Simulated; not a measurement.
# Ge2Pt2Y2, a composed functional: a self-consistent calculation at fixed positions

Program: an electronic-structure code (development build), plane waves with its own PAW datasets. The cell is a crystal's, with a point defect. It was generated, and needn't be a real material.

## Input

Lengths are in Å, energies in eV and positions fractional. Keys for the starting density, mixing and convergence are left out.

```yaml
crystal:
  lattice:
    - [2.158839, 3.833146, -0.142711]
    - [-2.157405, 3.832318, -0.003695]
    - [-0.230388, -0.140086, 7.012678]
  atoms:
    - { symbol: Ge, position: [0.338377, 0.346079, 0.820558] }
    - { symbol: Pt, position: [0.698591, 0.651643, 0.326944] }
    - { symbol: Pt, position: [0.297343, 0.348948, 0.24753] }
    - { symbol: Ge, position: [0.684429, 0.64622, 0.744822] }
    - { symbol: "Y", position: [0.999934, 0.022738, 0.053028] }
    - { symbol: "Y", position: [0.018821, 0.973287, 0.548561] }
kpoints:
  mp_grid: { grid: [5, 5, 3], shift: [0.5, 0.5, 0.0] }
magnetization:
  spin_polarized: false
scf:
  occupations: { method: fermi_dirac, width: 0.0568 }
  lower_state_search: "off"
hamiltonian:
  pseudopotentials: { kind: paw }
  xc: { exchange: r2scan, correlation: pbe }
basis:
  ecutwfc: 500
```

## Result

- Free energy: -41396.1947 eV per cell, -6899.3658 eV per atom (its zero depends on the PAW datasets)
- Energy extrapolated to zero smearing: -41396.1822 eV per cell
- Valence electrons: 86
- k-points at the start of the run: 38
- Spin: not polarised

Electrons near each atom are the smooth valence density's integral over a sphere (radii in Å: Ge 1.40, Pt 1.40, Y 1.40). The spheres may overlap, only waves up to 11 Å⁻¹ are summed, and the values aren't ionic charges.

| Atom | Electrons |
|---|---|
| Ge 1 | 13.17 |
| Pt 2 | 17.30 |
| Pt 3 | 17.32 |
| Ge 4 | 13.21 |
| Y 5 | 8.97 |
| Y 6 | 8.95 |

Long-wave Fourier components of the smooth valence density, as the integral over the cell of the density times exp(-iG·r), in electrons:

| h k l | d, Å | Re | Im |
|---|---|---|---|
| 0 0 1 | 6.998 | -2.31 | -6.53 |
| 1 1 0 | 3.830 | -12.2 | -0.32 |
| 0 1 0 | 3.758 | -15.0 | -0.13 |
| 1 0 0 | 3.753 | -4.96 | -0.17 |
| 0 0 2 | 3.499 | -26.6 | 9.87 |
| 1 0 -1 | 3.417 | 2.25 | -6.66 |
| 1 1 -1 | 3.417 | 0.43 | 3.19 |
| 0 1 1 | 3.364 | -1.41 | -8.93 |
| 1 1 1 | 3.306 | 2.49 | 12.5 |
| 0 1 -1 | 3.260 | 2.90 | -11.5 |
| 1 0 1 | 3.208 | -3.14 | -11.0 |
| 1 0 -2 | 2.662 | 20.0 | 11.4 |
| 1 1 -2 | 2.635 | 23.2 | 11.3 |
| 0 1 2 | 2.610 | 23.7 | -12.1 |

This state isn't known to be the ground state.
